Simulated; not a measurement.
# S2Sr2, HSE06: a self-consistent calculation at fixed positions

Program: an electronic-structure code (development build), plane waves with its own PAW datasets. The cell is strained, with displaced atoms. It was generated, and needn't be a real material.

## Input

Lengths are in Å, energies in eV and positions fractional. Keys for the starting density, mixing and convergence are left out.

```yaml
crystal:
  lattice:
    - [-3.038943, -0.01102, 3.043836]
    - [3.064169, 0.056552, 3.069063]
    - [0.067572, 6.102855, 0.045533]
  atoms:
    - { symbol: S, position: [0.025624, 0.011473, 0.016463] }
    - { symbol: S, position: [0.451052, 0.553211, 0.501998] }
    - { symbol: Sr, position: [0.966392, 0.937307, 0.501539] }
    - { symbol: Sr, position: [0.561655, 0.533811, 0.995479] }
kpoints:
  mp_grid: { grid: [3, 3, 2], shift: [0, 0, 0] }
magnetization:
  spin_polarized: false
scf:
  occupations: { method: methfessel_paxton, width: 0.0136 }
hamiltonian:
  pseudopotentials: { kind: paw }
  xc: hse06
basis:
  ecutwfc: 420
```

## Result

The hybrid ran on the mesh above. Its free energy and density were then corrected to a 4×4×3 mesh, by adding the change that a PBE run showed between the two meshes.

- Free energy: -8907.3194 eV per cell, -2226.8299 eV per atom (its zero depends on the PAW datasets)
- Valence electrons: 32
- k-points at the start of the run: 10
- Spin: not polarised

Electrons near each atom are the smooth valence density's integral over a sphere (radii in Å: S 1.32, Sr 1.40). The spheres may overlap, only waves up to 11 Å⁻¹ are summed, and the values aren't ionic charges.

| Atom | Electrons |
|---|---|
| S 1 | 5.36 |
| S 2 | 5.41 |
| Sr 3 | 8.07 |
| Sr 4 | 8.00 |

Long-wave Fourier components of the smooth valence density, as the integral over the cell of the density times exp(-iG·r), in electrons:

| h k l | d, Å | Re | Im |
|---|---|---|---|
| 0 0 1 | 6.101 | -0.04 | -0.18 |
| 0 1 0 | 4.336 | -0.09 | 5.00 |
| 1 0 0 | 4.301 | 0.47 | 1.81 |
| 0 1 1 | 3.579 | -3.81 | -2.93 |
| 1 0 -1 | 3.524 | -3.60 | 1.93 |
| 1 0 1 | 3.507 | -3.81 | 0.93 |
| 0 1 -1 | 3.491 | -3.62 | -1.84 |
| 1 1 0 | 3.056 | 13.4 | -0.70 |
| 1 -1 0 | 3.051 | 14.3 | -0.20 |
| 0 0 2 | 3.051 | 15.0 | -0.49 |
| 1 -1 -1 | 2.753 | 0.45 | -1.51 |
| 1 1 1 | 2.749 | -0.08 | -5.16 |
| 1 1 -1 | 2.716 | -0.07 | -4.98 |
| 1 -1 1 | 2.705 | 0.41 | -1.52 |

This state isn't known to be the ground state.
